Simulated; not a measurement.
# Eu2Ag6P5, a composed functional: a self-consistent calculation at fixed positions

Program: an electronic-structure code (development build), plane waves with its own PAW datasets. The cell is a known structure type with other elements put in, at an estimated volume. It was generated, and needn't be a real material.

## Input

Lengths are in Å, energies in eV and positions fractional. Keys for the starting density, mixing and convergence are left out.

```yaml
crystal:
  lattice:
    - [0.0, 4.295843, 0.0]
    - [4.295843, 0.0, 0.0]
    - [2.147922, 2.147922, -12.975144]
  atoms:
    - { symbol: Eu, position: [0.35104, 0.35104, 0.29792] }
    - { symbol: Eu, position: [0.64896, 0.64896, 0.70208] }
    - { symbol: Ag, position: [0.05232, 0.55232, 0.89536] }
    - { symbol: Ag, position: [0.55232, 0.05232, 0.89536] }
    - { symbol: Ag, position: [0.94768, 0.44768, 0.10464] }
    - { symbol: Ag, position: [0.44768, 0.94768, 0.10464] }
    - { symbol: Ag, position: [0.75, 0.25, 0.5] }
    - { symbol: Ag, position: [0.25, 0.75, 0.5] }
    - { symbol: P, position: [0.5, 0.5, 0.0] }
    - { symbol: P, position: [0.1057, 0.1057, 0.7886] }
    - { symbol: P, position: [0.8943, 0.8943, 0.2114] }
    - { symbol: P, position: [0.1971, 0.1971, 0.6058] }
    - { symbol: P, position: [0.8029, 0.8029, 0.3942] }
kpoints:
  mp_grid: { grid: [4, 4, 2], shift: [0.5, 0.5, 0.0] }
magnetization:
  spin_polarized: false
scf:
  occupations: { method: gaussian, width: 0.0303 }
  lower_state_search: "off"
hamiltonian:
  pseudopotentials: { kind: paw }
  xc: { exchange: rpbe, correlation: pbe }
basis:
  ecutwfc: 420
```

## Result

- Free energy: -66929.2855 eV per cell, -5148.4066 eV per atom (its zero depends on the PAW datasets)
- Energy extrapolated to zero smearing: -66929.2751 eV per cell
- Valence electrons: 173
- k-points at the start of the run: 12
- Spin: not polarised

Electrons near each atom are the smooth valence density's integral over a sphere (radii in Å: Eu 1.40, Ag 1.40, P 1.39). The spheres may overlap, only waves up to 11 Å⁻¹ are summed, and the values aren't ionic charges.

| Atom | Electrons |
|---|---|
| Eu 1 | 14.73 |
| Eu 2 | 14.73 |
| Ag 3 | 18.28 |
| Ag 4 | 18.28 |
| Ag 5 | 18.28 |
| Ag 6 | 18.28 |
| Ag 7 | 18.26 |
| Ag 8 | 18.26 |
| P 9 | 4.83 |
| P 10 | 4.64 |
| P 11 | 4.64 |
| P 12 | 4.65 |
| P 13 | 4.65 |

Long-wave Fourier components of the smooth valence density, as its integral over the cell times exp(-iG·r), in electrons:

| h k l | d, Å | Re | Im |
|---|---|---|---|
| 0 0 1 | 12.975 | 11.5 | 0.00 |
| 0 0 2 | 6.488 | 26.6 | 0.00 |
| 0 0 3 | 4.325 | -33.8 | 0.00 |
| 0 1 0 | 4.238 | -10.9 | 0.00 |
| 1 0 0 | 4.238 | -10.9 | 0.00 |
| 0 1 1 | 4.238 | -10.9 | 0.00 |
| 1 0 1 | 4.238 | -10.9 | 0.00 |
| 0 1 2 | 3.848 | 12.5 | 0.00 |
| 0 1 -1 | 3.848 | 12.5 | 0.00 |
| 1 0 2 | 3.848 | 12.5 | 0.00 |
| 1 0 -1 | 3.848 | 12.5 | 0.00 |
| 0 1 3 | 3.309 | -1.39 | 0.00 |
| 0 1 -2 | 3.309 | -1.39 | 0.00 |
| 1 0 3 | 3.309 | -1.39 | 0.00 |

A later search on this cell and these settings reached a lower state, so the state above isn't the ground state.
